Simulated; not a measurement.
# CRb, a composed functional: a self-consistent calculation at fixed positions

Program: an electronic-structure code (development build), plane waves with its own PAW datasets. The system is an isolated atom, molecule or cluster in a periodic box.

## Input

Lengths are in Å, energies in eV and positions fractional. Keys for the starting density, mixing and convergence are left out.

```yaml
crystal:
  lattice:
    - [11.640786, 0.0, 0.0]
    - [0.0, 11.640786, 0.0]
    - [0.0, 0.0, 11.640786]
  atoms:
    - { symbol: C, position: [0.5, 0.5, 0.394437701], spin: 1.0 }
    - { symbol: Rb, position: [0.5, 0.5, 0.605562299], spin: 0.0 }
kpoints:
  mp_grid: { grid: [1, 1, 1], shift: [0, 0, 0] }
magnetization:
  spin_polarized: true
scf:
  occupations: { method: gaussian, width: 0.0888 }
hamiltonian:
  pseudopotentials: { kind: paw }
  xc:
    exchange: pbe
    correlation: pbe
    exx: { coeff: 0.204, omega: 0.327 }
basis:
  ecutwfc: 420
```

## Result

- Free energy: -3514.0038 eV per cell, -1757.0019 eV per atom (its zero depends on the PAW datasets)
- Valence electrons: 13
- k-points at the start of the run: 1
- Spin: collinear
- Total spin moment of the cell: about 3.0 μB

Electrons near each atom are the smooth valence density's integral over a sphere (radii in Å: C 1.06, Rb 1.40). The spheres may overlap, only waves up to 11 Å⁻¹ are summed, and the values aren't ionic charges. The spin moments are the program's own, from other spheres that don't overlap.

| Atom | Electrons | Spin moment, μB |
|---|---|---|
| C 1 | 3.17 | 1.84 |
| Rb 2 | 7.51 | 0.05 |

Long-wave Fourier components of the smooth valence density, as its integral over the cell times exp(-iG·r), in electrons:

| h k l | d, Å | Re | Im |
|---|---|---|---|
| 0 0 1 | 11.641 | -9.73 | 2.10 |
| 0 1 0 | 11.641 | -12.4 | 0.00 |
| 1 0 0 | 11.641 | -12.4 | 0.00 |
| 0 1 1 | 8.231 | 9.26 | -2.05 |
| 0 1 -1 | 8.231 | 9.26 | 2.05 |
| 1 0 1 | 8.231 | 9.26 | -2.05 |
| 1 0 -1 | 8.231 | 9.26 | 2.05 |
| 1 1 0 | 8.231 | 11.8 | 0.00 |
| 1 -1 0 | 8.231 | 11.8 | 0.00 |
| 1 1 1 | 6.721 | -8.82 | 1.99 |
| 1 1 -1 | 6.721 | -8.82 | -1.99 |
| 1 -1 1 | 6.721 | -8.82 | 1.99 |
| 1 -1 -1 | 6.721 | -8.82 | -1.99 |
| 0 0 2 | 5.820 | 2.59 | -2.89 |

This state isn't known to be the ground state.
